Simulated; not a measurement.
# Re2Br12K4, r2SCAN: a self-consistent calculation at fixed positions

Program: an electronic-structure code (development build), plane waves with its own PAW datasets. The cell is a crystal's, with a point defect. It was generated, and needn't be a real material. It carries a charge of -2 e.

## Input

Lengths are in Å, energies in eV and positions fractional. Keys for the starting density, mixing and convergence are left out.

```yaml
crystal:
  lattice:
    - [-5.086383, -0.039301, 5.197748]
    - [5.176977, 0.010225, 5.288342]
    - [0.049526, 10.614915, -0.029077]
  atoms:
    - { symbol: Re, position: [0.995898, 0.989944, 0.009678] }
    - { symbol: Re, position: [0.540925, 0.514938, 0.498517] }
    - { symbol: Br, position: [0.2789, 0.728814, 0.511314] }
    - { symbol: K, position: [0.733333, 0.247974, 0.015012] }
    - { symbol: Br, position: [9.9e-05, 0.011122, 0.244043] }
    - { symbol: Br, position: [0.524395, 0.514176, 0.739336] }
    - { symbol: Br, position: [0.224734, 0.767137, 0.001631] }
    - { symbol: Br, position: [0.739113, 0.257999, 0.50308] }
    - { symbol: Br, position: [0.005743, 0.987698, 0.760963] }
    - { symbol: Br, position: [0.527455, 0.528326, 0.260092] }
    - { symbol: Br, position: [0.224917, 0.239338, 0.985749] }
    - { symbol: Br, position: [0.781879, 0.733591, 0.505632] }
    - { symbol: Br, position: [0.280276, 0.262911, 0.497803] }
    - { symbol: Br, position: [0.771677, 0.778509, 0.99783] }
    - { symbol: K, position: [0.016684, 0.502456, 0.247974] }
    - { symbol: K, position: [0.497798, 0.984516, 0.742631] }
    - { symbol: K, position: [0.99191, 0.507191, 0.749673] }
    - { symbol: Br, position: [0.456248, 0.998049, 0.256185] }
kpoints:
  mp_grid: { grid: [3, 3, 2], shift: [0.0, 0.5, 0.0] }
magnetization:
  spin_polarized: false
scf:
  occupations: { method: fermi_dirac }
  lower_state_search: "off"
hamiltonian:
  pseudopotentials: { kind: paw }
  xc: r2scan
total_charge: -2
basis:
  ecutwfc: 500
```

## Result

- Free energy: -61450.6664 eV per cell, -3413.9259 eV per atom (its zero depends on the PAW datasets)
- Energy extrapolated to zero smearing: -61450.4230 eV per cell
- Valence electrons: 152
- k-points at the start of the run: 10
- Spin: not polarised

Electrons near each atom are the smooth valence density's integral over a sphere (radii in Å: Re 1.40, Br 1.40, K 1.40). The spheres may overlap, only waves up to 11 Å⁻¹ are summed, and the values aren't ionic charges.

| Atom | Electrons |
|---|---|
| Re 1 | 13.96 |
| Re 2 | 13.71 |
| Br 3 | 6.20 |
| K 4 | 7.88 |
| Br 5 | 6.14 |
| Br 6 | 6.19 |
| Br 7 | 6.29 |
| Br 8 | 6.25 |
| Br 9 | 6.15 |
| Br 10 | 6.15 |
| Br 11 | 6.19 |
| Br 12 | 6.22 |
| Br 13 | 6.12 |
| Br 14 | 6.34 |
| K 15 | 7.79 |
| K 16 | 7.79 |
| K 17 | 7.80 |
| Br 18 | 6.06 |

Long-wave Fourier components of the smooth valence density, as the integral over the cell of the density times exp(-iG·r), in electrons:

| h k l | d, Å | Re | Im |
|---|---|---|---|
| 0 0 1 | 10.614 | 0.89 | 1.14 |
| 0 1 0 | 7.399 | -1.29 | 3.21 |
| 1 0 0 | 7.270 | 2.78 | 4.91 |
| 0 1 1 | 6.078 | 28.3 | -1.46 |
| 0 1 -1 | 6.061 | 32.2 | -2.65 |
| 1 0 -1 | 6.028 | 31.2 | 0.66 |
| 1 0 1 | 5.969 | 28.8 | -3.39 |
| 0 0 2 | 5.307 | 20.2 | -2.99 |
| 1 1 0 | 5.242 | 19.9 | -4.45 |
| 1 -1 0 | 5.131 | 17.2 | -6.13 |
| 1 1 -1 | 4.711 | 3.61 | 8.32 |
| 1 1 1 | 4.690 | 2.35 | 1.89 |
| 1 -1 -1 | 4.637 | -1.44 | 2.98 |
| 1 -1 1 | 4.602 | -0.64 | -0.30 |

This state isn't known to be the ground state.
